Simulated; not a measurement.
# NaZn4Bi3, r2SCAN: a self-consistent calculation at fixed positions

Program: an electronic-structure code (development build), plane waves with its own PAW datasets. The cell is a known structure type with other elements put in, at an estimated volume. It was generated, and needn't be a real material.

## Input

Lengths are in Å, energies in eV and positions fractional. Keys for the starting density, mixing and convergence are left out.

```yaml
crystal:
  lattice:
    - [2.265122, 3.9233, 0.0]
    - [-2.265122, 3.9233, 0.0]
    - [0.0, -2.615533, 11.901297]
  atoms:
    - { symbol: Na, position: [0.5, 0.5, 0.5] }
    - { symbol: Zn, position: [0.09206, 0.09206, 0.27618] }
    - { symbol: Zn, position: [0.90794, 0.90794, 0.72382] }
    - { symbol: Zn, position: [0.3006, 0.3006, 0.9018] }
    - { symbol: Zn, position: [0.6994, 0.6994, 0.0982] }
    - { symbol: Bi, position: [0.22599, 0.22599, 0.67797] }
    - { symbol: Bi, position: [0.77401, 0.77401, 0.32203] }
    - { symbol: Bi, position: [0.0, 0.0, 0.0] }
kpoints:
  mp_grid: { grid: [5, 5, 2], shift: [0.0, 0.0, 0.5] }
magnetization:
  spin_polarized: false
scf:
  occupations: { method: fermi_dirac }
  lower_state_search: "off"
hamiltonian:
  pseudopotentials: { kind: paw }
  xc: r2scan
basis:
  ecutwfc: 500
```

## Result

- Free energy: -52024.3481 eV per cell, -6503.0435 eV per atom (its zero depends on the PAW datasets)
- Energy extrapolated to zero smearing: -52024.3236 eV per cell
- Valence electrons: 102
- k-points at the start of the run: 15
- Spin: not polarised

Electrons near each atom are the smooth valence density's integral over a sphere (radii in Å: Na 1.40, Zn 1.40, Bi 1.40). The spheres may overlap, only waves up to 11 Å⁻¹ are summed, and the values aren't ionic charges.

| Atom | Electrons |
|---|---|
| Na 1 | 8.20 |
| Zn 2 | 11.14 |
| Zn 3 | 11.14 |
| Zn 4 | 11.05 |
| Zn 5 | 11.05 |
| Bi 6 | 13.09 |
| Bi 7 | 13.09 |
| Bi 8 | 12.94 |

Long-wave Fourier components of the smooth valence density, as its integral over the cell times exp(-iG·r), in electrons:

| h k l | d, Å | Re | Im |
|---|---|---|---|
| 0 0 1 | 11.901 | 8.27 | 0.00 |
| 0 0 2 | 5.951 | -8.21 | 0.00 |
| 0 0 3 | 3.967 | 26.6 | 0.00 |
| 1 0 0 | 3.900 | 15.8 | 0.00 |
| 1 1 -1 | 3.900 | 15.8 | 0.00 |
| 0 1 0 | 3.900 | 15.8 | 0.00 |
| 1 0 -1 | 3.832 | -9.48 | 0.00 |
| 1 1 0 | 3.832 | -9.48 | 0.00 |
| 0 1 -1 | 3.832 | -9.48 | 0.00 |
| 1 0 1 | 3.592 | 25.0 | 0.00 |
| 1 1 -2 | 3.592 | 25.0 | 0.00 |
| 0 1 1 | 3.592 | 25.0 | 0.00 |
| 1 0 -2 | 3.438 | -20.9 | 0.00 |
| 1 1 1 | 3.438 | -20.9 | 0.00 |

This state isn't known to be the ground state.
